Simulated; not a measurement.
# Co2O2, r2SCAN: a self-consistent calculation at fixed positions

Program: an electronic-structure code (development build), plane waves with its own PAW datasets. The cell is a known structure type with other elements put in, at an estimated volume. It was generated, and needn't be a real material.

## Input

Lengths are in Å, energies in eV and positions fractional. Keys for the starting density, mixing and convergence are left out.

```yaml
crystal:
  lattice:
    - [4.33616856, 2.16808428, 2.16808428]
    - [2.16808428, 4.33616856, 2.16808428]
    - [2.16808428, 2.16808428, 4.33616856]
  atoms:
    - { symbol: Co, position: [0.0, 0.0, 0.0], spin: 3.0 }
    - { symbol: Co, position: [0.5, 0.5, 0.5], spin: -3.0 }
    - { symbol: O, position: [0.25, 0.25, 0.25] }
    - { symbol: O, position: [0.75, 0.75, 0.75] }
kpoints:
  mp_grid: { grid: [7, 7, 7], shift: [0.5, 0.5, 0.5] }
magnetization:
  spin_polarized: true
scf:
  occupations: { method: fermi_dirac, width: 0.0797 }
hamiltonian:
  pseudopotentials: { kind: paw }
  xc: r2scan
basis:
  ecutwfc: 500
```

## Result

- Free energy: -11399.2475 eV per cell, -2849.8119 eV per atom (its zero depends on the PAW datasets)
- Energy extrapolated to zero smearing: -11399.2473 eV per cell
- Valence electrons: 46
- k-points at the start of the run: 44
- Spin: collinear
- Total spin moment of the cell: about 0.0 μB

Electrons near each atom are the smooth valence density's integral over a sphere (radii in Å: Co 1.39, O 0.95). The spheres may overlap, only waves up to 11 Å⁻¹ are summed, and the values aren't ionic charges. The spin moments are the program's own, from other spheres that don't overlap.

| Atom | Electrons | Spin moment, μB |
|---|---|---|
| Co 1 | 16.29 | 2.54 |
| Co 2 | 16.29 | -2.54 |
| O 3 | 5.75 | 0.00 |
| O 4 | 5.75 | 0.00 |

Long-wave Fourier components of the smooth valence density, as its integral over the cell times exp(-iG·r), in electrons:

| h k l | d, Å | Re | Im |
|---|---|---|---|
| 0 1 1 | 2.503 | 14.7 | 0.00 |
| 1 1 0 | 2.503 | 14.7 | 0.00 |
| 1 0 1 | 2.503 | 14.7 | 0.00 |
| 2 2 2 | 2.503 | 14.8 | 0.00 |
| 1 2 1 | 2.168 | 27.2 | 0.00 |
| 2 1 1 | 2.168 | 27.2 | 0.00 |
| 1 1 2 | 2.168 | 27.2 | 0.00 |
| 0 1 -1 | 1.533 | 18.3 | 0.00 |
| 1 0 -1 | 1.533 | 18.3 | 0.00 |
| 1 -1 0 | 1.533 | 18.3 | 0.00 |
| 2 3 3 | 1.533 | 18.6 | 0.00 |
| 3 2 3 | 1.533 | 18.6 | 0.00 |
| 3 3 2 | 1.533 | 18.6 | 0.00 |
| 0 2 0 | 1.307 | 9.17 | 0.00 |

This state isn't known to be the ground state.
